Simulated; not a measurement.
# Ga4Os12, revPBE: a self-consistent calculation at fixed positions

Program: an electronic-structure code (development build), plane waves with its own PAW datasets. The cell is a slab in vacuum. It was generated, and needn't be a real material.

## Input

Lengths are in Å, energies in eV and positions fractional. Keys for the starting density, mixing and convergence are left out.

```yaml
crystal:
  lattice:
    - [4.821982, 0.0, 0.0]
    - [0.008813, 4.831204, 0.0]
    - [0.0, 0.0, 16.900033]
  atoms:
    - { symbol: Ga, position: [0.004053, 0.004424, 0.255878] }
    - { symbol: Ga, position: [0.002783, 0.982803, 0.538486] }
    - { symbol: Ga, position: [0.511352, 0.51915, 0.104802] }
    - { symbol: Ga, position: [0.500476, 0.496989, 0.395844] }
    - { symbol: Os, position: [0.975638, 0.500399, 0.032684] }
    - { symbol: Os, position: [0.998229, 0.522874, 0.321793] }
    - { symbol: Os, position: [0.737565, 0.996228, 0.106514] }
    - { symbol: Os, position: [0.754982, 0.008478, 0.391022] }
    - { symbol: Os, position: [0.011933, 0.482491, 0.172557] }
    - { symbol: Os, position: [0.99961, 0.477392, 0.460654] }
    - { symbol: Os, position: [0.252666, 0.993285, 0.111097] }
    - { symbol: Os, position: [0.262616, 0.976855, 0.395654] }
    - { symbol: Os, position: [0.518354, 0.766935, 0.251689] }
    - { symbol: Os, position: [0.52527, 0.767709, 0.538473] }
    - { symbol: Os, position: [0.509032, 0.227507, 0.257835] }
    - { symbol: Os, position: [0.499606, 0.27684, 0.540589] }
kpoints:
  mp_grid: { grid: [4, 4, 1], shift: [0.0, 0.0, 0.0] }
magnetization:
  spin_polarized: false
scf:
  occupations: { method: fermi_dirac }
  lower_state_search: "off"
hamiltonian:
  pseudopotentials: { kind: paw }
  xc: revpbe
basis:
  ecutwfc: 420
```

## Result

- Free energy: -151858.1340 eV per cell, -9491.1334 eV per atom (its zero depends on the PAW datasets)
- Energy extrapolated to zero smearing: -151857.8285 eV per cell
- Valence electrons: 244
- k-points at the start of the run: 10
- Spin: not polarised

Electrons near each atom are the smooth valence density's integral over a sphere (radii in Å: Ga 1.40, Os 1.40). The spheres may overlap, only waves up to 11 Å⁻¹ are summed, and the values aren't ionic charges.

| Atom | Electrons |
|---|---|
| Ga 1 | 12.68 |
| Ga 2 | 12.21 |
| Ga 3 | 12.44 |
| Ga 4 | 12.62 |
| Os 5 | 14.69 |
| Os 6 | 15.18 |
| Os 7 | 15.04 |
| Os 8 | 15.25 |
| Os 9 | 15.05 |
| Os 10 | 14.98 |
| Os 11 | 15.05 |
| Os 12 | 15.22 |
| Os 13 | 15.28 |
| Os 14 | 14.97 |
| Os 15 | 15.28 |
| Os 16 | 14.89 |

Long-wave Fourier components of the smooth valence density, as its integral over the cell times exp(-iG·r), in electrons:

| h k l | d, Å | Re | Im |
|---|---|---|---|
| 0 0 1 | 16.900 | -43.9 | -123 |
| 0 0 2 | 8.450 | 23.2 | -16.9 |
| 0 0 3 | 5.633 | -24.8 | -17.9 |
| 0 1 0 | 4.831 | 2.74 | 2.85 |
| 1 0 0 | 4.822 | -1.83 | 5.66 |
| 0 1 1 | 4.645 | -9.37 | -1.35 |
| 0 1 -1 | 4.645 | -12.3 | 2.27 |
| 1 0 1 | 4.637 | 15.2 | -2.41 |
| 1 0 -1 | 4.637 | 11.9 | 3.57 |
| 0 0 4 | 4.225 | -0.94 | -30.9 |
| 0 1 2 | 4.194 | -6.32 | -3.57 |
| 0 1 -2 | 4.194 | -7.90 | 4.38 |
| 1 0 2 | 4.188 | 3.82 | 8.55 |
| 1 0 -2 | 4.188 | 1.96 | -4.56 |

This state isn't known to be the ground state.
